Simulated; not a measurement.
# C4O4, B3LYP5: a self-consistent calculation at fixed positions

Program: an electronic-structure code (development build), plane waves with its own PAW datasets. The cell is strained, with displaced atoms. It was generated, and needn't be a real material.

## Input

Lengths are in Å, energies in eV and positions fractional. Keys for the starting density, mixing and convergence are left out.

```yaml
crystal:
  lattice:
    - [5.35059922, 0.13569259, 0.04222576]
    - [0.13569259, 5.5614285, -0.0968647]
    - [0.04222576, -0.0968647, 5.41269191]
  atoms:
    - { symbol: C, position: [0.93974754, 0.96245542, 0.9606578] }
    - { symbol: C, position: [0.54393922, 0.04832608, 0.45929468] }
    - { symbol: C, position: [0.45127516, 0.52289581, 0.04033398] }
    - { symbol: C, position: [0.04819029, 0.46578748, 0.50977456] }
    - { symbol: O, position: [0.07188554, 0.07515756, 0.06137825] }
    - { symbol: O, position: [0.43566233, 0.93347424, 0.53375403] }
    - { symbol: O, position: [0.54562053, 0.4310489, 0.925832] }
    - { symbol: O, position: [0.91732507, 0.56083284, 0.44920034] }
kpoints:
  mp_grid: { grid: [2, 2, 2], shift: [0, 0, 0] }
magnetization:
  spin_polarized: false
scf:
  occupations: { method: fermi_dirac }
hamiltonian:
  pseudopotentials: { kind: paw }
  xc: b3lyp5
basis:
  ecutwfc: 420
```

## Result

The hybrid ran on the mesh above. Its free energy and density were then corrected to a 4×3×4 mesh, by adding the change that a BLYP run showed between the two meshes.

- Free energy: -3264.3522 eV per cell, -408.0440 eV per atom (its zero depends on the PAW datasets)
- Valence electrons: 40
- k-points at the start of the run: 8
- Spin: not polarised

Electrons near each atom are the smooth valence density's integral over a sphere (radii in Å: C 1.06, O 0.95). The spheres may overlap, only waves up to 11 Å⁻¹ are summed, and the values aren't ionic charges.

| Atom | Electrons |
|---|---|
| C 1 | 4.87 |
| C 2 | 5.69 |
| C 3 | 6.08 |
| C 4 | 6.02 |
| O 5 | 6.06 |
| O 6 | 6.35 |
| O 7 | 6.49 |
| O 8 | 6.47 |

Long-wave Fourier components of the smooth valence density, as its integral over the cell times exp(-iG·r), in electrons:

| h k l | d, Å | Re | Im |
|---|---|---|---|
| 0 1 0 | 5.553 | -0.39 | -1.00 |
| 0 0 1 | 5.410 | -0.79 | -0.87 |
| 1 0 0 | 5.345 | -0.80 | -0.21 |
| 1 1 0 | 3.951 | -0.49 | -3.54 |
| 0 1 -1 | 3.946 | 0.09 | -4.29 |
| 1 0 1 | 3.835 | -0.46 | -4.70 |
| 0 1 1 | 3.807 | 0.12 | -5.72 |
| 1 0 -1 | 3.770 | 0.57 | 2.90 |
| 1 -1 0 | 3.758 | 0.70 | -3.77 |
| 1 1 -1 | 3.211 | 23.2 | -0.56 |
| 1 1 1 | 3.171 | 20.9 | 3.02 |
| 1 -1 1 | 3.140 | 23.0 | 1.24 |
| 1 -1 -1 | 3.035 | 21.7 | 0.56 |
| 0 2 0 | 2.777 | 18.0 | 0.03 |

This state isn't known to be the ground state.
